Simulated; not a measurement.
# U2N2, PBE +U: a self-consistent calculation at fixed positions

Program: an electronic-structure code (development build), plane waves with its own PAW datasets. The cell is a known structure type with other elements put in, at an estimated volume. It was generated, and needn't be a real material.

## Input

Lengths are in Å, energies in eV and positions fractional. Keys for the starting density, mixing and convergence are left out.

```yaml
crystal:
  lattice:
    - [5.11769209, 2.55884605, 2.55884605]
    - [2.55884605, 5.11769209, 2.55884605]
    - [2.55884605, 2.55884605, 5.11769209]
  atoms:
    - { symbol: U, position: [0.0, 0.0, 0.0], spin: 3.0 }
    - { symbol: U, position: [0.5, 0.5, 0.5], spin: 3.0 }
    - { symbol: "N", position: [0.25, 0.25, 0.25] }
    - { symbol: "N", position: [0.75, 0.75, 0.75] }
kpoints:
  mp_grid: { grid: [6, 6, 6], shift: [0.5, 0.5, 0.5] }
magnetization:
  spin_polarized: true
scf:
  occupations: { method: fermi_dirac }
hamiltonian:
  pseudopotentials: { kind: paw }
  xc: pbe
  hubbard:
    projectors: all-electron-ortho-atomic
    sites: [{ species: U, l: f, u_eff: 2.21 }]
basis:
  ecutwfc: 420
```

## Result

- Free energy: -28950.6500 eV per cell, -7237.6625 eV per atom (its zero depends on the PAW datasets)
- Energy extrapolated to zero smearing: -28950.6110 eV per cell
- Valence electrons: 38
- k-points at the start of the run: 108 (the crystal's symmetry wasn't imposed)
- Spin: collinear
- Total spin moment of the cell: about 4.5 μB

Electrons near each atom are the smooth valence density's integral over a sphere (radii in Å: U 1.40, N 1.02). The spheres may overlap, only waves up to 11 Å⁻¹ are summed, and the values aren't ionic charges. The spin moments are the program's own, from other spheres that don't overlap.

| Atom | Electrons | Spin moment, μB |
|---|---|---|
| U 1 | 10.87 | 1.91 |
| U 2 | 10.87 | 1.91 |
| N 3 | 4.80 | -0.09 |
| N 4 | 4.80 | -0.09 |

Long-wave Fourier components of the smooth valence density, as the integral over the cell of the density times exp(-iG·r), in electrons:

| h k l | d, Å | Re | Im |
|---|---|---|---|
| 2 2 2 | 2.955 | 3.84 | 0.00 |
| 0 1 1 | 2.955 | 3.84 | 0.00 |
| 1 0 1 | 2.955 | 3.84 | 0.00 |
| 1 1 0 | 2.955 | 3.84 | 0.00 |
| 1 1 2 | 2.559 | 14.0 | 0.00 |
| 1 2 1 | 2.559 | 14.0 | 0.00 |
| 2 1 1 | 2.559 | 14.0 | 0.00 |
| 2 3 3 | 1.809 | 5.85 | 0.00 |
| 3 2 3 | 1.809 | 6.09 | 0.00 |
| 3 3 2 | 1.809 | 5.85 | 0.00 |
| 0 1 -1 | 1.809 | 5.85 | 0.00 |
| 1 0 -1 | 1.809 | 6.09 | 0.00 |
| 1 -1 0 | 1.809 | 5.85 | 0.00 |
| 4 3 3 | 1.543 | -1.25 | 0.00 |

This state isn't known to be the ground state. An open f shell has many self-consistent states, and a run often ends in a higher one.
